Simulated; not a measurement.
# Tl6Ta, a composed functional: a self-consistent calculation at fixed positions

Program: an electronic-structure code (development build), plane waves with its own PAW datasets. The cell is a crystal's, with a point defect. It was generated, and needn't be a real material.

## Input

Lengths are in Å, energies in eV and positions fractional. Keys for the starting density, mixing and convergence are left out.

```yaml
crystal:
  lattice:
    - [9.131749, -0.0848, 0.241171]
    - [-0.0424, 4.491961, -0.021764]
    - [0.120585, -0.021764, 4.909514]
  atoms:
    - { symbol: Tl, position: [0.991386, 0.417566, 0.489378] }
    - { symbol: Tl, position: [0.515176, 0.598971, 0.480113] }
    - { symbol: Tl, position: [0.251043, 0.118535, 0.515938] }
    - { symbol: Tl, position: [0.737276, 0.021196, 0.473387] }
    - { symbol: Tl, position: [0.296729, 0.538325, 0.107884] }
    - { symbol: Tl, position: [0.727213, 0.54539, 0.004504] }
    - { symbol: Ta, position: [0.953313, 0.070285, 0.907787] }
kpoints:
  mp_grid: { grid: [1, 3, 3], shift: [0, 0, 0] }
magnetization:
  spin_polarized: false
scf:
  occupations: { method: fermi_dirac }
hamiltonian:
  pseudopotentials: { kind: paw }
  xc:
    exchange: pbe
    correlation: pbe
    exx: { coeff: 0.497, omega: 0.165 }
basis:
  ecutwfc: 420
```

## Result

The hybrid ran on the mesh above. Its free energy and density were then corrected to a 2×4×4 mesh, by adding the change that a PBE run showed between the two meshes.

- Free energy: -78634.2121 eV per cell, -11233.4589 eV per atom (its zero depends on the PAW datasets)
- Valence electrons: 91
- k-points at the start of the run: 5
- Spin: not polarised

Electrons near each atom are the smooth valence density's integral over a sphere (radii in Å: Tl 1.40, Ta 1.40). The spheres may overlap, only waves up to 11 Å⁻¹ are summed, and the values aren't ionic charges.

| Atom | Electrons |
|---|---|
| Tl 1 | 11.49 |
| Tl 2 | 11.38 |
| Tl 3 | 11.35 |
| Tl 4 | 11.39 |
| Tl 5 | 11.29 |
| Tl 6 | 11.32 |
| Ta 7 | 10.82 |

Long-wave Fourier components of the smooth valence density, as its integral over the cell times exp(-iG·r), in electrons:

| h k l | d, Å | Re | Im |
|---|---|---|---|
| 1 0 0 | 9.122 | 5.22 | 5.61 |
| 0 0 1 | 4.904 | -13.8 | -3.74 |
| 2 0 0 | 4.561 | -9.61 | 5.57 |
| 0 1 0 | 4.491 | -9.64 | -5.93 |
| 1 0 1 | 4.414 | 0.27 | 10.5 |
| 1 0 -1 | 4.231 | 8.42 | -3.89 |
| 1 -1 0 | 4.059 | 14.3 | 17.3 |
| 1 1 0 | 4.000 | 5.25 | -10.7 |
| 2 0 1 | 3.428 | -7.58 | 13.0 |
| 0 1 -1 | 3.326 | -11.6 | -2.47 |
| 0 1 1 | 3.298 | -4.57 | 15.4 |
| 2 0 -1 | 3.258 | -7.40 | -0.39 |
| 2 -1 0 | 3.230 | -9.64 | 0.23 |
| 1 -1 1 | 3.175 | 8.51 | -2.95 |

This state isn't known to be the ground state.
